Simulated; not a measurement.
# AgPr3, a composed functional: a self-consistent calculation at fixed positions

Program: an electronic-structure code (development build), plane waves with its own PAW datasets. The cell is a known structure type with other elements put in, at an estimated volume. It was generated, and needn't be a real material.

## Input

Lengths are in Å, energies in eV and positions fractional. Keys for the starting density, mixing and convergence are left out.

```yaml
crystal:
  lattice:
    - [4.762111, 0.0, 0.0]
    - [0.0, 4.762111, 0.0]
    - [0.0, 0.0, 4.762111]
  atoms:
    - { symbol: Ag, position: [0.0, 0.0, 0.0] }
    - { symbol: Pr, position: [0.0, 0.5, 0.5] }
    - { symbol: Pr, position: [0.5, 0.0, 0.5] }
    - { symbol: Pr, position: [0.5, 0.5, 0.0] }
kpoints:
  mp_grid: { grid: [4, 4, 4], shift: [0.5, 0.5, 0.5] }
magnetization:
  spin_polarized: false
scf:
  occupations: { method: fermi_dirac }
  lower_state_search: "off"
hamiltonian:
  pseudopotentials: { kind: paw }
  xc: { exchange: slater, correlation: lda }
basis:
  ecutwfc: 420
```

## Result

- Free energy: -27713.1046 eV per cell, -6928.2762 eV per atom (its zero depends on the PAW datasets)
- Energy extrapolated to zero smearing: -27712.5333 eV per cell
- Valence electrons: 58
- k-points at the start of the run: 4
- Spin: not polarised

Electrons near each atom are the smooth valence density's integral over a sphere (radii in Å: Ag 1.40, Pr 1.40). The spheres may overlap, only waves up to 11 Å⁻¹ are summed, and the values aren't ionic charges.

| Atom | Electrons |
|---|---|
| Ag 1 | 18.09 |
| Pr 2 | 10.56 |
| Pr 3 | 10.56 |
| Pr 4 | 10.56 |

Long-wave Fourier components of the smooth valence density, as its integral over the cell times exp(-iG·r), in electrons:

| h k l | d, Å | Re | Im |
|---|---|---|---|
| 0 0 1 | 4.762 | 6.99 | 0.00 |
| 0 1 0 | 4.762 | 6.99 | 0.00 |
| 1 0 0 | 4.762 | 6.99 | 0.00 |
| 0 1 1 | 3.367 | 7.21 | 0.00 |
| 0 1 -1 | 3.367 | 7.21 | 0.00 |
| 1 0 1 | 3.367 | 7.21 | 0.00 |
| 1 0 -1 | 3.367 | 7.21 | 0.00 |
| 1 1 0 | 3.367 | 7.21 | 0.00 |
| 1 -1 0 | 3.367 | 7.21 | 0.00 |
| 1 1 1 | 2.749 | 26.4 | 0.00 |
| 1 1 -1 | 2.749 | 26.4 | 0.00 |
| 1 -1 1 | 2.749 | 26.4 | 0.00 |
| 1 -1 -1 | 2.749 | 26.4 | 0.00 |
| 0 0 2 | 2.381 | 21.4 | 0.00 |

This state isn't known to be the ground state.
